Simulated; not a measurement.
# Mn4, PBE with spin-orbit coupling: a self-consistent calculation at fixed positions

Program: an electronic-structure code (development build), plane waves with its own PAW datasets. The cell is a known structure type with other elements put in, at an estimated volume, with no exact symmetry. It was generated, and needn't be a real material.

## Input

Lengths are in Å, energies in eV and positions fractional. Keys for the starting density, mixing and convergence are left out.

```yaml
crystal:
  lattice:
    - [3.88266945, -0.00449766, -0.00284331]
    - [-0.15436143, 3.8242984, -0.14422161]
    - [-0.10972113, -0.06714775, 3.81057186]
  atoms:
    - { symbol: Mn, position: [0.991631217, 0.007066915, 0.972635168], spin: 4.44, spin_axis: [0.0, 0.0, 1.0] }
    - { symbol: Mn, position: [0.014829092, 0.514608985, 0.513496075], spin: 4.44, spin_axis: [0.66119, 0.0, -0.75022] }
    - { symbol: Mn, position: [0.497932291, 0.973498316, 0.500956745], spin: 4.44, spin_axis: [-0.99207, 0.0, 0.12567] }
    - { symbol: Mn, position: [0.51735353, 0.497531699, 0.000647103], spin: 4.44, spin_axis: [0.82737, 0.0, 0.56166] }
kpoints:
  mp_grid: { grid: [5, 5, 5], shift: [0.5, 0.5, 0.5] }
magnetization:
  noncollinear: true
  spin_orbit: true
scf:
  occupations: { method: fermi_dirac }
hamiltonian:
  pseudopotentials: { kind: paw_fr }
  xc: pbe
basis:
  ecutwfc: 420
```

## Result

The moments were held by a constraint that the input above leaves out: spin_locking {"lock_directions": true}.

- Free energy: -15595.0784 eV per cell, -3898.7696 eV per atom (its zero depends on the PAW datasets)
- Energy extrapolated to zero smearing: -15594.9910 eV per cell
- Valence electrons: 60
- k-points at the start of the run: 125
- Spin: spinor wavefunctions
- Total spin moment of the cell: about (1.3, 0.0, 2.5) μB

Electrons near each atom are the smooth valence density's integral over a sphere (radii in Å: Mn 1.40). The spheres may overlap, only waves up to 11 Å⁻¹ are summed, and the values aren't ionic charges. The spin moments are the program's own, under a smooth weight round each atom that overlaps its neighbours', so an atom can show some of a neighbour's spin and they needn't add up to the total.

| Atom | Electrons | Spin moment (x, y, z), μB |
|---|---|---|
| Mn 1 | 14.47 | 0.01, 0.00, 2.56 |
| Mn 2 | 14.46 | 1.83, 0.00, -2.06 |
| Mn 3 | 14.46 | -2.74, 0.00, 0.36 |
| Mn 4 | 14.46 | 2.14, 0.00, 1.46 |

Long-wave Fourier components of the smooth valence density, as its integral over the cell times exp(-iG·r), in electrons:

| h k l | d, Å | Re | Im |
|---|---|---|---|
| 1 0 0 | 3.877 | 0.01 | 0.66 |
| 0 1 0 | 3.821 | -0.12 | 2.35 |
| 0 0 1 | 3.805 | -0.09 | 3.06 |
| 1 -1 0 | 2.782 | 0.00 | 1.26 |
| 0 1 -1 | 2.774 | -0.08 | -4.10 |
| 1 0 -1 | 2.760 | -0.02 | 0.13 |
| 1 0 1 | 2.674 | -0.03 | 5.01 |
| 1 1 0 | 2.665 | 0.28 | -0.76 |
| 0 1 1 | 2.625 | -0.10 | -2.09 |
| 1 -1 1 | 2.265 | 33.0 | -0.90 |
| 1 1 -1 | 2.248 | 33.0 | -1.40 |
| 1 -1 -1 | 2.227 | 32.8 | -2.14 |
| 1 1 1 | 2.123 | 31.0 | -0.10 |
| 2 0 0 | 1.939 | 28.5 | -1.95 |
